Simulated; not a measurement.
# CrBi2O4Br, r2SCAN with spin-orbit coupling: a self-consistent calculation at fixed positions

Program: an electronic-structure code (development build), plane waves with its own PAW datasets. The cell is a known structure type with other elements put in, at an estimated volume. It was generated, and needn't be a real material.

## Input

Lengths are in Å, energies in eV and positions fractional. Keys for the starting density, mixing and convergence are left out.

```yaml
crystal:
  lattice:
    - [3.744944, 0.0, 0.0]
    - [0.0, 3.744944, 0.0]
    - [0.0, 0.0, 8.790487]
  atoms:
    - { symbol: Cr, position: [0.0, 0.0, 0.0], spin: 3, spin_axis: [-0.68683, -0.15109, 0.71094] }
    - { symbol: Bi, position: [0.5, 0.5, 0.7242] }
    - { symbol: Bi, position: [0.5, 0.5, 0.2758] }
    - { symbol: O, position: [0.5, 0.0, 0.839] }
    - { symbol: O, position: [0.0, 0.5, 0.839] }
    - { symbol: O, position: [0.5, 0.0, 0.161] }
    - { symbol: O, position: [0.0, 0.5, 0.161] }
    - { symbol: Br, position: [0.0, 0.0, 0.5] }
kpoints:
  mp_grid: { grid: [5, 5, 2], shift: [0.5, 0.5, 0.0] }
magnetization:
  noncollinear: true
  spin_orbit: true
scf:
  occupations: { method: fermi_dirac, width: 0.0134 }
hamiltonian:
  pseudopotentials: { kind: paw_fr }
  xc: r2scan
basis:
  ecutwfc: 500
```

## Result

- Free energy: -33198.6768 eV per cell, -4149.8346 eV per atom (its zero depends on the PAW datasets)
- Energy extrapolated to zero smearing: -33198.6768 eV per cell
- Valence electrons: 75
- k-points at the start of the run: 26
- Spin: spinor wavefunctions
- Total spin moment of the cell: about (-2.0, -0.5, 2.1) μB

Electrons near each atom are the smooth valence density's integral over a sphere (radii in Å: Cr 1.40, Bi 1.40, O 0.95, Br 1.40). The spheres may overlap, only waves up to 11 Å⁻¹ are summed, and the values aren't ionic charges. The spin moments are the program's own, under a smooth weight round each atom that overlaps its neighbours', so an atom can show some of a neighbour's spin and they needn't add up to the total.

| Atom | Electrons | Spin moment (x, y, z), μB |
|---|---|---|
| Cr 1 | 12.64 | -1.97, -0.43, 2.04 |
| Bi 2 | 12.99 | 0.00, 0.00, 0.00 |
| Bi 3 | 12.99 | 0.00, 0.00, 0.00 |
| O 4 | 5.73 | -0.01, 0.00, 0.01 |
| O 5 | 5.72 | 0.01, 0.00, -0.02 |
| O 6 | 5.73 | -0.01, 0.00, 0.01 |
| O 7 | 5.72 | 0.01, 0.00, -0.02 |
| Br 8 | 6.17 | 0.00, 0.00, 0.00 |

Long-wave Fourier components of the smooth valence density, as its integral over the cell times exp(-iG·r), in electrons:

| h k l | d, Å | Re | Im |
|---|---|---|---|
| 0 0 1 | 8.790 | 14.7 | 0.00 |
| 0 0 2 | 4.395 | -13.5 | 0.00 |
| 0 1 0 | 3.745 | -4.62 | 0.00 |
| 1 0 0 | 3.745 | -4.68 | 0.00 |
| 0 1 1 | 3.445 | 9.41 | 0.00 |
| 0 1 -1 | 3.445 | 9.41 | 0.00 |
| 1 0 1 | 3.445 | 9.38 | 0.00 |
| 1 0 -1 | 3.445 | 9.39 | 0.00 |
| 0 0 3 | 2.930 | -4.00 | 0.00 |
| 0 1 2 | 2.850 | 25.6 | 0.00 |
| 0 1 -2 | 2.850 | 25.6 | 0.00 |
| 1 0 2 | 2.850 | 25.6 | 0.00 |
| 1 0 -2 | 2.850 | 25.6 | 0.00 |
| 1 1 0 | 2.648 | 7.82 | 0.00 |

This state isn't known to be the ground state.
